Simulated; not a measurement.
# Ge2ErRh2, PBE +U: a self-consistent calculation at fixed positions

Program: an electronic-structure code (development build), plane waves with its own PAW datasets. The cell is a known structure type with other elements put in, then strained and with its atoms displaced. It was generated, and needn't be a real material.

## Input

Lengths are in Å, energies in eV and positions fractional. Keys for the starting density, mixing and convergence are left out.

```yaml
crystal:
  lattice:
    - [0.030304, 4.043951, -0.01457]
    - [4.073084, 0.030304, -0.094267]
    - [2.168484, 2.055178, -4.955238]
  atoms:
    - { symbol: Ge, position: [0.392163, 0.361487, 0.250725], spin: 0.0 }
    - { symbol: Ge, position: [0.576582, 0.608991, 0.745717], spin: 0.0 }
    - { symbol: Er, position: [0.982603, 0.989143, 0.003126], spin: 3.0 }
    - { symbol: Rh, position: [0.766164, 0.253545, 0.511786], spin: 1.0 }
    - { symbol: Rh, position: [0.253844, 0.728123, 0.501668], spin: 1.0 }
kpoints:
  mp_grid: { grid: [5, 5, 4], shift: [0.0, 0.0, 0.5] }
magnetization:
  spin_polarized: true
scf:
  occupations: { method: fermi_dirac, width: 0.0275 }
hamiltonian:
  pseudopotentials: { kind: paw }
  xc: pbe
  hubbard:
    projectors: atomic
    sites: [{ species: Rh, l: d, u: 3.57, j: 0.73 }]
basis:
  ecutwfc: 420
```

## Result

- Free energy: -33483.8952 eV per cell, -6696.7790 eV per atom (its zero depends on the PAW datasets)
- Energy extrapolated to zero smearing: -33483.8861 eV per cell
- Valence electrons: 84
- k-points at the start of the run: 50
- Spin: collinear
- Total spin moment of the cell: about 2.6 μB

Electrons near each atom are the smooth valence density's integral over a sphere (radii in Å: Ge 1.40, Er 1.40, Rh 1.40). The spheres may overlap, only waves up to 11 Å⁻¹ are summed, and the values aren't ionic charges. The spin moments are the program's own, from other spheres that don't overlap.

| Atom | Electrons | Spin moment, μB |
|---|---|---|
| Ge 1 | 13.56 | 0.00 |
| Ge 2 | 13.77 | 0.00 |
| Er 3 | 19.98 | 2.57 |
| Rh 4 | 16.72 | 0.00 |
| Rh 5 | 16.83 | 0.00 |

Long-wave Fourier components of the smooth valence density, as its integral over the cell times exp(-iG·r), in electrons:

| h k l | d, Å | Re | Im |
|---|---|---|---|
| 0 0 1 | 4.897 | -10.4 | 0.84 |
| 0 1 1 | 3.822 | 4.43 | -0.71 |
| 1 0 1 | 3.747 | 3.10 | 0.41 |
| 1 0 0 | 3.729 | -0.74 | -0.04 |
| 0 1 0 | 3.697 | -0.99 | -0.43 |
| 1 1 1 | 2.890 | 11.3 | 6.94 |
| 1 -1 0 | 2.848 | 11.9 | 3.17 |
| 0 1 2 | 2.607 | 23.3 | 1.96 |
| 1 0 2 | 2.549 | 29.4 | 2.42 |
| 1 0 -1 | 2.532 | 22.2 | 2.50 |
| 1 1 2 | 2.531 | 26.4 | -0.79 |
| 1 -1 -1 | 2.492 | 33.6 | -0.67 |
| 0 1 -1 | 2.490 | 25.6 | 2.18 |
| 0 0 2 | 2.448 | 12.8 | -2.36 |

This state isn't known to be the ground state. An open f shell has many self-consistent states, and a run often ends in a higher one.
